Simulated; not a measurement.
# K4O12Mn2W2, PBE +U: a self-consistent calculation at fixed positions

Program: an electronic-structure code (development build), plane waves with its own PAW datasets. The cell is a known structure type with other elements put in, at an estimated volume. It was generated, and needn't be a real material.

## Input

Lengths are in Å, energies in eV and positions fractional. Keys for the starting density, mixing and convergence are left out.

```yaml
crystal:
  lattice:
    - [0.0, 4.15165492, 4.15165492]
    - [4.15165492, 0.0, 4.15165492]
    - [8.30330983, 8.30330983, 0.0]
  atoms:
    - { symbol: K, position: [0.25, 0.25, 0.125] }
    - { symbol: K, position: [0.25, 0.25, 0.625] }
    - { symbol: K, position: [0.75, 0.75, 0.375] }
    - { symbol: K, position: [0.75, 0.75, 0.875] }
    - { symbol: O, position: [0.75, 0.25, 0.125] }
    - { symbol: O, position: [0.75, 0.25, 0.625] }
    - { symbol: O, position: [0.25, 0.75, 0.125] }
    - { symbol: O, position: [0.25, 0.75, 0.625] }
    - { symbol: O, position: [0.25, 0.75, 0.375] }
    - { symbol: O, position: [0.25, 0.75, 0.875] }
    - { symbol: O, position: [0.75, 0.25, 0.375] }
    - { symbol: O, position: [0.75, 0.25, 0.875] }
    - { symbol: O, position: [0.25, 0.25, 0.375] }
    - { symbol: O, position: [0.25, 0.25, 0.875] }
    - { symbol: O, position: [0.75, 0.75, 0.125] }
    - { symbol: O, position: [0.75, 0.75, 0.625] }
    - { symbol: Mn, position: [0.0, 0.0, 0.0] }
    - { symbol: Mn, position: [0.0, 0.0, 0.5] }
    - { symbol: W, position: [0.5, 0.5, 0.25] }
    - { symbol: W, position: [0.5, 0.5, 0.75] }
kpoints:
  mp_grid: { grid: [4, 4, 2], shift: [0.0, 0.0, 0.5] }
magnetization:
  spin_polarized: true
scf:
  occupations: { method: fermi_dirac }
hamiltonian:
  pseudopotentials: { kind: paw }
  xc: pbe
  hubbard:
    projectors: all-electron-ortho-atomic
    sites: [{ species: Mn, l: d, u_eff: 5.01 }]
total_charge: -2
basis:
  ecutwfc: 420
```

## Result

- Free energy: -41513.6003 eV per cell, -2075.6800 eV per atom (its zero depends on the PAW datasets)
- Energy extrapolated to zero smearing: -41513.5356 eV per cell
- Valence electrons: 168
- k-points at the start of the run: 5
- Spin: collinear
- Total spin moment of the cell: about 8.1 μB

Electrons near each atom are the smooth valence density's integral over a sphere (radii in Å: K 1.40, O 0.95, Mn 1.40, W 1.40). The spheres may overlap, only waves up to 11 Å⁻¹ are summed, and the values aren't ionic charges. The spin moments are the program's own, from other spheres that don't overlap.

| Atom | Electrons | Spin moment, μB |
|---|---|---|
| K 1 | 7.89 | 0.00 |
| K 2 | 7.89 | 0.00 |
| K 3 | 7.89 | 0.00 |
| K 4 | 7.89 | 0.00 |
| O 5 | 5.63 | -0.06 |
| O 6 | 5.63 | -0.06 |
| O 7 | 5.63 | -0.06 |
| O 8 | 5.63 | -0.06 |
| O 9 | 5.63 | -0.06 |
| O 10 | 5.63 | -0.06 |
| O 11 | 5.63 | -0.06 |
| O 12 | 5.63 | -0.06 |
| O 13 | 5.63 | -0.06 |
| O 14 | 5.63 | -0.06 |
| O 15 | 5.63 | -0.06 |
| O 16 | 5.63 | -0.06 |
| Mn 17 | 14.44 | 3.80 |
| Mn 18 | 14.44 | 3.80 |
| W 19 | 12.40 | 0.07 |
| W 20 | 12.40 | 0.07 |

Long-wave Fourier components of the smooth valence density, as its integral over the cell times exp(-iG·r), in electrons:

| h k l | d, Å | Re | Im |
|---|---|---|---|
| 0 1 0 | 4.794 | 4.45 | 0.00 |
| 1 0 0 | 4.794 | 4.45 | 0.00 |
| 1 1 2 | 4.794 | 4.45 | 0.00 |
| 0 0 2 | 4.794 | 4.45 | 0.00 |
| 0 1 2 | 4.152 | 37.9 | 0.00 |
| 1 0 2 | 4.152 | 37.9 | 0.00 |
| 1 1 0 | 4.152 | 37.9 | 0.00 |
| 1 2 2 | 2.936 | 35.9 | 0.00 |
| 1 -1 0 | 2.936 | 35.9 | 0.00 |
| 2 1 2 | 2.936 | 35.9 | 0.00 |
| 0 1 -2 | 2.936 | 35.9 | 0.00 |
| 1 1 4 | 2.936 | 35.9 | 0.00 |
| 1 0 -2 | 2.936 | 35.9 | 0.00 |
| 0 2 2 | 2.503 | 6.92 | 0.00 |

This state isn't known to be the ground state.
